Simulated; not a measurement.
# N6Si8Cl2, r2SCAN: a self-consistent calculation at fixed positions

Program: an electronic-structure code (development build), plane waves with its own PAW datasets. The cell is a known structure type with other elements put in, at an estimated volume, with no exact symmetry. It was generated, and needn't be a real material.

## Input

Lengths are in Å, energies in eV and positions fractional. Keys for the starting density, mixing and convergence are left out.

```yaml
crystal:
  lattice:
    - [-3.53555387, 3.60368863, 4.75897189]
    - [3.50781377, -3.47273083, 4.64451201]
    - [3.38779327, 3.32497023, -4.66451942]
  atoms:
    - { symbol: "N", position: [0.251059, 0.253097, 0.00376] }
    - { symbol: "N", position: [0.749307, 0.751148, 0.99526] }
    - { symbol: "N", position: [0.669403, 0.835976, 0.504044] }
    - { symbol: "N", position: [0.838437, 0.342582, 0.178006] }
    - { symbol: "N", position: [0.343691, 0.162434, 0.506367] }
    - { symbol: "N", position: [0.153021, 0.653934, 0.820171] }
    - { symbol: Si, position: [0.350009, 0.563983, 0.507196] }
    - { symbol: Si, position: [0.554615, 0.051692, 0.209279] }
    - { symbol: Si, position: [0.064503, 0.846394, 0.508248] }
    - { symbol: Si, position: [0.843072, 0.337443, 0.792765] }
    - { symbol: Si, position: [0.170006, 0.664796, 0.224365] }
    - { symbol: Si, position: [0.94979, 0.167476, 0.50988] }
    - { symbol: Si, position: [0.451339, 0.943546, 0.79042] }
    - { symbol: Si, position: [0.659375, 0.451342, 0.492741] }
    - { symbol: Cl, position: [0.997337, 0.996943, 0.001737] }
    - { symbol: Cl, position: [0.497223, 0.501697, 0.005271] }
kpoints:
  mp_grid: { grid: [3, 3, 4], shift: [0.5, 0.0, 0.5] }
magnetization:
  spin_polarized: false
scf:
  occupations: { method: fermi_dirac }
  lower_state_search: "off"
hamiltonian:
  pseudopotentials: { kind: paw }
  xc: r2scan
basis:
  ecutwfc: 500
```

## Result

- Free energy: -9554.9613 eV per cell, -597.1851 eV per atom (its zero depends on the PAW datasets)
- Energy extrapolated to zero smearing: -9554.8161 eV per cell
- Valence electrons: 76
- k-points at the start of the run: 18
- Spin: not polarised

Electrons near each atom are the smooth valence density's integral over a sphere (radii in Å: N 1.02, Si 1.40, Cl 1.28). The spheres may overlap, only waves up to 11 Å⁻¹ are summed, and the values aren't ionic charges.

| Atom | Electrons |
|---|---|
| N 1 | 4.36 |
| N 2 | 4.35 |
| N 3 | 4.30 |
| N 4 | 4.30 |
| N 5 | 4.28 |
| N 6 | 4.29 |
| Si 7 | 3.56 |
| Si 8 | 3.47 |
| Si 9 | 3.42 |
| Si 10 | 3.40 |
| Si 11 | 3.53 |
| Si 12 | 3.40 |
| Si 13 | 3.61 |
| Si 14 | 3.34 |
| Cl 15 | 6.03 |
| Cl 16 | 6.03 |

Long-wave Fourier components of the smooth valence density, as its integral over the cell times exp(-iG·r), in electrons:

| h k l | d, Å | Re | Im |
|---|---|---|---|
| 1 0 0 | 5.648 | -0.11 | 0.13 |
| 1 0 -1 | 5.571 | 0.12 | -0.25 |
| 0 1 0 | 5.545 | -0.29 | 0.36 |
| 0 1 -1 | 5.503 | 0.20 | -0.60 |
| 1 -1 0 | 4.991 | 7.02 | 0.28 |
| 0 0 1 | 4.783 | 6.97 | 0.30 |
| 1 1 -1 | 4.700 | 4.18 | 1.23 |
| 2 0 -1 | 3.462 | 0.64 | -0.24 |
| 1 -1 1 | 3.461 | 6.26 | 0.28 |
| 1 -1 -1 | 3.445 | 6.65 | 0.31 |
| 0 2 -1 | 3.383 | 0.42 | 0.81 |
| 1 1 0 | 3.379 | 0.03 | 0.21 |
| 1 1 -2 | 3.327 | 0.24 | 0.30 |
| 2 -1 0 | 3.009 | -8.48 | 0.31 |

This state isn't known to be the ground state.
